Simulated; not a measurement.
# Sn4Y4Co4, BLYP: a self-consistent calculation at fixed positions

Program: an electronic-structure code (development build), plane waves with its own PAW datasets. The cell is a known structure type with other elements put in, then strained and with its atoms displaced. It was generated, and needn't be a real material.

## Input

Lengths are in Å, energies in eV and positions fractional. Keys for the starting density, mixing and convergence are left out.

```yaml
crystal:
  lattice:
    - [7.068273, -0.003297, -0.02251]
    - [-0.002041, 4.455621, 0.00991]
    - [-0.023897, 0.016995, 7.561027]
  atoms:
    - { symbol: Sn, position: [0.32098, 0.262127, 0.409524] }
    - { symbol: Sn, position: [0.218794, 0.740556, 0.916271] }
    - { symbol: Sn, position: [0.781436, 0.236053, 0.085685] }
    - { symbol: Sn, position: [0.688724, 0.758951, 0.576933] }
    - { symbol: "Y", position: [0.008365, 0.303175, 0.68395] }
    - { symbol: "Y", position: [0.501884, 0.763772, 0.204427] }
    - { symbol: "Y", position: [0.491923, 0.255342, 0.80838] }
    - { symbol: "Y", position: [0.012557, 0.719176, 0.314861] }
    - { symbol: Co, position: [0.1887, 0.230138, 0.084705] }
    - { symbol: Co, position: [0.301461, 0.725815, 0.576608] }
    - { symbol: Co, position: [0.718487, 0.27627, 0.403081] }
    - { symbol: Co, position: [0.783311, 0.765668, 0.940132] }
kpoints:
  mp_grid: { grid: [3, 4, 3], shift: [0.0, 0.5, 0.0] }
magnetization:
  spin_polarized: false
scf:
  occupations: { method: cold, width: 0.0171 }
  lower_state_search: "off"
hamiltonian:
  pseudopotentials: { kind: paw }
  xc: blyp
basis:
  ecutwfc: 420
```

## Result

- Free energy: -60147.8011 eV per cell, -5012.3168 eV per atom (its zero depends on the PAW datasets)
- Energy extrapolated to zero smearing: -60147.8011 eV per cell
- Valence electrons: 168
- k-points at the start of the run: 18
- Spin: not polarised

Electrons near each atom are the smooth valence density's integral over a sphere (radii in Å: Sn 1.40, Y 1.40, Co 1.39). The spheres may overlap, only waves up to 11 Å⁻¹ are summed, and the values aren't ionic charges.

| Atom | Electrons |
|---|---|
| Sn 1 | 12.62 |
| Sn 2 | 12.59 |
| Sn 3 | 12.66 |
| Sn 4 | 12.54 |
| Y 5 | 8.92 |
| Y 6 | 9.05 |
| Y 7 | 8.98 |
| Y 8 | 8.96 |
| Co 9 | 16.67 |
| Co 10 | 16.81 |
| Co 11 | 16.80 |
| Co 12 | 16.69 |

Long-wave Fourier components of the smooth valence density, as its integral over the cell times exp(-iG·r), in electrons:

| h k l | d, Å | Re | Im |
|---|---|---|---|
| 0 0 1 | 7.561 | -0.20 | -5.39 |
| 1 0 0 | 7.068 | -4.14 | 0.05 |
| 1 0 -1 | 5.180 | 10.8 | 3.25 |
| 1 0 1 | 5.147 | 18.4 | 0.36 |
| 0 1 0 | 4.456 | -4.84 | 0.43 |
| 0 1 1 | 3.846 | -13.4 | -2.62 |
| 0 1 -1 | 3.831 | 30.5 | 0.85 |
| 0 0 2 | 3.780 | 29.5 | 0.47 |
| 1 -1 0 | 3.771 | -2.79 | 5.58 |
| 1 1 0 | 3.768 | -0.39 | -0.95 |
| 2 0 0 | 3.534 | -51.0 | -1.38 |
| 1 -1 -1 | 3.384 | 20.5 | 0.00 |
| 1 1 1 | 3.373 | -16.6 | -1.22 |
| 1 1 -1 | 3.372 | -12.2 | 1.26 |

This state isn't known to be the ground state.
